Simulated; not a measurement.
# Br2Li2O4H8, r2SCAN: a self-consistent calculation at fixed positions

Program: an electronic-structure code (development build), plane waves with its own PAW datasets. The cell is strained, with displaced atoms. It was generated, and needn't be a real material.

## Input

Lengths are in Å, energies in eV and positions fractional. Keys for the starting density, mixing and convergence are left out.

```yaml
crystal:
  lattice:
    - [5.164679, -0.110178, 0.066168]
    - [2.457302, 5.76721, 0.061057]
    - [0.879152, 2.7236, 5.649865]
  atoms:
    - { symbol: Br, position: [0.257863, 0.121027, 0.218591] }
    - { symbol: Br, position: [0.718241, 0.901603, 0.772417] }
    - { symbol: Li, position: [0.328846, 0.382195, 0.489646] }
    - { symbol: Li, position: [0.720655, 0.600592, 0.51371] }
    - { symbol: O, position: [0.965756, 0.729038, 0.280914] }
    - { symbol: O, position: [0.992647, 0.284185, 0.707694] }
    - { symbol: O, position: [0.5861, 0.488267, 0.297237] }
    - { symbol: O, position: [0.402565, 0.498299, 0.710959] }
    - { symbol: H, position: [0.944314, 0.866718, 0.323777] }
    - { symbol: H, position: [0.029769, 0.130622, 0.688968] }
    - { symbol: H, position: [0.808394, 0.349587, 0.316625] }
    - { symbol: H, position: [0.188981, 0.633638, 0.690221] }
    - { symbol: H, position: [0.579415, 0.629216, 0.14353] }
    - { symbol: H, position: [0.403462, 0.378341, 0.864481] }
    - { symbol: H, position: [0.965483, 0.78066, 0.126771] }
    - { symbol: H, position: [0.023757, 0.222676, 0.877207] }
kpoints:
  mp_grid: { grid: [4, 4, 3], shift: [0.5, 0.0, 0.0] }
magnetization:
  spin_polarized: false
scf:
  occupations: { method: fermi_dirac }
  lower_state_search: "off"
hamiltonian:
  pseudopotentials: { kind: paw }
  xc: r2scan
basis:
  ecutwfc: 500
```

## Result

- Free energy: -8405.6308 eV per cell, -525.3519 eV per atom (its zero depends on the PAW datasets)
- Energy extrapolated to zero smearing: -8405.6308 eV per cell
- Valence electrons: 52
- k-points at the start of the run: 24
- Spin: not polarised

Electrons near each atom are the smooth valence density's integral over a sphere (radii in Å: Br 1.40, Li 1.40, O 0.95, H 0.66). The spheres may overlap, only waves up to 11 Å⁻¹ are summed, and the values aren't ionic charges.

| Atom | Electrons |
|---|---|
| Br 1 | 6.13 |
| Br 2 | 6.13 |
| Li 3 | 3.56 |
| Li 4 | 3.58 |
| O 5 | 6.13 |
| O 6 | 6.05 |
| O 7 | 5.95 |
| O 8 | 6.00 |
| H 9 | 1.00 |
| H 10 | 1.04 |
| H 11 | 0.71 |
| H 12 | 0.78 |
| H 13 | 1.06 |
| H 14 | 1.20 |
| H 15 | 1.32 |
| H 16 | 1.03 |

Long-wave Fourier components of the smooth valence density, as its integral over the cell times exp(-iG·r), in electrons:

| h k l | d, Å | Re | Im |
|---|---|---|---|
| 0 0 1 | 5.624 | -7.72 | 0.09 |
| 0 1 0 | 5.219 | -9.21 | -1.21 |
| 0 1 1 | 5.116 | 13.0 | 0.28 |
| 1 0 0 | 4.792 | 0.80 | 1.33 |
| 1 1 0 | 4.373 | -0.45 | 0.69 |
| 1 1 1 | 4.208 | -3.12 | 0.49 |
| 1 0 -1 | 3.714 | 0.84 | -0.51 |
| 1 0 1 | 3.584 | 0.92 | -1.15 |
| 0 1 -1 | 3.187 | 0.54 | 0.59 |
| 0 1 2 | 3.117 | -1.19 | -0.21 |
| 1 -1 -1 | 3.056 | 16.5 | 2.72 |
| 1 -1 0 | 3.040 | 14.3 | -0.18 |
| 1 2 1 | 3.036 | 1.69 | 0.79 |
| 1 1 -1 | 2.997 | -1.61 | -0.41 |

This state isn't known to be the ground state.
